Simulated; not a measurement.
# NiRh2Se4, PBE: a self-consistent calculation at fixed positions

Program: an electronic-structure code (development build), plane waves with its own PAW datasets. The cell is strained, with displaced atoms. It was generated, and needn't be a real material.

## Input

Lengths are in Å, energies in eV and positions fractional. Keys for the starting density, mixing and convergence are left out.

```yaml
crystal:
  lattice:
    - [-0.028978, 3.697034, -0.037671]
    - [6.138081, -0.049887, -0.147409]
    - [-2.749338, 1.927708, -5.081997]
  atoms:
    - { symbol: Ni, position: [0.021574, 0.991551, 0.988811] }
    - { symbol: Rh, position: [0.293326, 0.734164, 0.454162] }
    - { symbol: Rh, position: [0.726686, 0.301764, 0.546638] }
    - { symbol: Se, position: [0.425024, 0.962955, 0.273177] }
    - { symbol: Se, position: [0.646639, 0.035772, 0.766528] }
    - { symbol: Se, position: [0.859105, 0.449941, 0.220741] }
    - { symbol: Se, position: [0.132084, 0.558057, 0.798885] }
kpoints:
  mp_grid: { grid: [5, 4, 4], shift: [0.0, 0.5, 0.0] }
magnetization:
  spin_polarized: false
scf:
  occupations: { method: fermi_dirac }
  lower_state_search: "off"
hamiltonian:
  pseudopotentials: { kind: paw }
  xc: pbe
basis:
  ecutwfc: 420
```

## Result

- Free energy: -40522.6524 eV per cell, -5788.9503 eV per atom (its zero depends on the PAW datasets)
- Energy extrapolated to zero smearing: -40522.5879 eV per cell
- Valence electrons: 116
- k-points at the start of the run: 40
- Spin: not polarised

Electrons near each atom are the smooth valence density's integral over a sphere (radii in Å: Ni 1.38, Rh 1.40, Se 1.40). The spheres may overlap, only waves up to 11 Å⁻¹ are summed, and the values aren't ionic charges.

| Atom | Electrons |
|---|---|
| Ni 1 | 17.99 |
| Rh 2 | 16.75 |
| Rh 3 | 16.47 |
| Se 4 | 15.54 |
| Se 5 | 15.24 |
| Se 6 | 15.23 |
| Se 7 | 15.22 |

Long-wave Fourier components of the smooth valence density, as the integral over the cell of the density times exp(-iG·r), in electrons:

| h k l | d, Å | Re | Im |
|---|---|---|---|
| 0 1 0 | 5.471 | 11.1 | 2.33 |
| 0 0 1 | 5.127 | -5.21 | 0.88 |
| 0 1 -1 | 5.057 | 9.74 | -0.80 |
| 1 0 1 | 3.501 | 19.7 | 3.52 |
| 1 0 0 | 3.453 | 7.11 | 2.82 |
| 1 -1 1 | 3.188 | 11.5 | 2.94 |
| 1 1 0 | 3.139 | 14.5 | -2.10 |
| 0 1 1 | 3.103 | 16.7 | 0.99 |
| 0 2 -1 | 3.057 | 15.6 | -5.76 |
| 0 1 -2 | 2.876 | 21.8 | -5.06 |
| 1 1 1 | 2.757 | -41.0 | 9.89 |
| 1 -1 0 | 2.742 | -40.6 | -0.17 |
| 0 2 0 | 2.735 | 29.5 | 4.80 |
| 1 -1 2 | 2.674 | 20.7 | -10.7 |

This state isn't known to be the ground state. Spin polarisation was switched off, and a magnetic state may lie much lower.
